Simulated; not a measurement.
# La2Mo2O8, r2SCAN: a self-consistent calculation at fixed positions

Program: an electronic-structure code (development build), plane waves with its own PAW datasets. The cell is a known structure type with other elements put in, then strained and with its atoms displaced. It was generated, and needn't be a real material.

## Input

Lengths are in Å, energies in eV and positions fractional. Keys for the starting density, mixing and convergence are left out.

```yaml
crystal:
  lattice:
    - [0.012709, 5.258383, -0.076224]
    - [5.420325, 0.012709, 0.092967]
    - [2.612955, 2.720456, -6.345815]
  atoms:
    - { symbol: La, position: [0.876327, 0.615722, 0.761108] }
    - { symbol: La, position: [0.121183, 0.37097, 0.256566] }
    - { symbol: Mo, position: [0.376568, 0.11723, 0.73953] }
    - { symbol: Mo, position: [0.62479, 0.879499, 0.248429] }
    - { symbol: O, position: [0.161657, 0.286899, 0.909174] }
    - { symbol: O, position: [0.778668, 0.930161, 0.411515] }
    - { symbol: O, position: [0.416693, 0.812076, 0.916854] }
    - { symbol: O, position: [0.291433, 0.655384, 0.424989] }
    - { symbol: O, position: [0.843238, 0.718302, 0.080411] }
    - { symbol: O, position: [0.215152, 0.06327, 0.599718] }
    - { symbol: O, position: [0.562896, 0.171003, 0.089103] }
    - { symbol: O, position: [0.702318, 0.355184, 0.575829] }
kpoints:
  mp_grid: { grid: [4, 4, 3], shift: [0.0, 0.0, 0.0] }
magnetization:
  spin_polarized: false
scf:
  occupations: { method: fermi_dirac }
  lower_state_search: "off"
hamiltonian:
  pseudopotentials: { kind: paw }
  xc: r2scan
basis:
  ecutwfc: 500
```

## Result

- Free energy: -27024.5011 eV per cell, -2252.0418 eV per atom (its zero depends on the PAW datasets)
- Energy extrapolated to zero smearing: -27024.3300 eV per cell
- Valence electrons: 98
- k-points at the start of the run: 26
- Spin: not polarised

Electrons near each atom are the smooth valence density's integral over a sphere (radii in Å: La 1.40, Mo 1.40, O 0.95). The spheres may overlap, only waves up to 11 Å⁻¹ are summed, and the values aren't ionic charges.

| Atom | Electrons |
|---|---|
| La 1 | 8.05 |
| La 2 | 8.04 |
| Mo 3 | 14.40 |
| Mo 4 | 14.26 |
| O 5 | 5.74 |
| O 6 | 5.78 |
| O 7 | 5.76 |
| O 8 | 5.74 |
| O 9 | 5.77 |
| O 10 | 5.92 |
| O 11 | 5.83 |
| O 12 | 5.75 |

Long-wave Fourier components of the smooth valence density, as its integral over the cell times exp(-iG·r), in electrons:

| h k l | d, Å | Re | Im |
|---|---|---|---|
| 0 0 1 | 6.350 | -0.45 | 0.47 |
| 0 1 0 | 5.045 | 11.4 | 0.50 |
| 0 1 1 | 4.924 | 10.5 | 0.52 |
| 1 0 1 | 4.906 | 11.7 | 0.70 |
| 1 0 0 | 4.810 | -9.74 | -0.59 |
| 1 1 1 | 3.783 | 0.28 | 0.66 |
| 1 -1 0 | 3.763 | -2.36 | -0.34 |
| 0 1 -1 | 3.391 | -11.8 | 1.33 |
| 1 0 2 | 3.343 | 11.6 | 2.52 |
| 1 -1 1 | 3.300 | 26.9 | 0.14 |
| 0 1 2 | 3.283 | -14.5 | -0.86 |
| 1 1 0 | 3.255 | -27.2 | -0.46 |
| 1 0 -1 | 3.253 | -14.1 | -0.18 |
| 1 1 2 | 3.245 | 25.5 | 1.62 |

This state isn't known to be the ground state.
